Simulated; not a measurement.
# O4, PBE: a self-consistent calculation at fixed positions

Program: an electronic-structure code (development build), plane waves with its own PAW datasets. The cell is strained, with displaced atoms. It was generated, and needn't be a real material.

## Input

Lengths are in Å, energies in eV and positions fractional. Keys for the starting density, mixing and convergence are left out.

```yaml
crystal:
  lattice:
    - [2.7762, 5.33922, 0.010307]
    - [2.79516, -1.789698, 0.02722]
    - [0.733594, -1.775023, -3.820835]
  atoms:
    - { symbol: O, position: [0.473696, 0.562334, 0.869565] }
    - { symbol: O, position: [0.979896, 0.049596, 0.813283] }
    - { symbol: O, position: [0.04001, 0.918549, 0.18046] }
    - { symbol: O, position: [0.526524, 0.407957, 0.166007] }
kpoints:
  mp_grid: { grid: [3, 6, 5], shift: [0.0, 0.5, 0.5] }
magnetization:
  spin_polarized: false
scf:
  occupations: { method: fermi_dirac }
  lower_state_search: "off"
hamiltonian:
  pseudopotentials: { kind: paw }
  xc: pbe
basis:
  ecutwfc: 420
```

## Result

- Free energy: -2257.5915 eV per cell, -564.3979 eV per atom (its zero depends on the PAW datasets)
- Energy extrapolated to zero smearing: -2257.4364 eV per cell
- Valence electrons: 24
- k-points at the start of the run: 45
- Spin: not polarised

Electrons near each atom are the smooth valence density's integral over a sphere (radii in Å: O 0.95). The spheres may overlap, only waves up to 11 Å⁻¹ are summed, and the values aren't ionic charges.

| Atom | Electrons |
|---|---|
| O 1 | 6.10 |
| O 2 | 5.42 |
| O 3 | 5.42 |
| O 4 | 6.10 |

Long-wave Fourier components of the smooth valence density, as its integral over the cell times exp(-iG·r), in electrons:

| h k l | d, Å | Re | Im |
|---|---|---|---|
| 1 0 0 | 5.757 | 0.11 | -0.67 |
| 0 0 1 | 3.831 | 9.31 | -0.54 |
| 1 0 -1 | 3.699 | -1.28 | -1.18 |
| 0 1 0 | 3.095 | 0.32 | 0.08 |
| 0 1 1 | 2.971 | -1.38 | 0.87 |
| 1 -1 -1 | 2.885 | 14.7 | -1.12 |
| 2 0 0 | 2.879 | 15.2 | -0.95 |
| 1 0 1 | 2.845 | -1.77 | 0.32 |
| 1 1 0 | 2.745 | 15.1 | 0.98 |
| 1 -1 0 | 2.707 | 12.5 | -1.62 |
| 2 0 -1 | 2.688 | 11.8 | -0.09 |
| 1 1 1 | 2.449 | 10.1 | 0.13 |
| 2 -1 -1 | 2.311 | -0.67 | -1.63 |
| 2 1 0 | 2.126 | -0.03 | -0.71 |

This state isn't known to be the ground state.
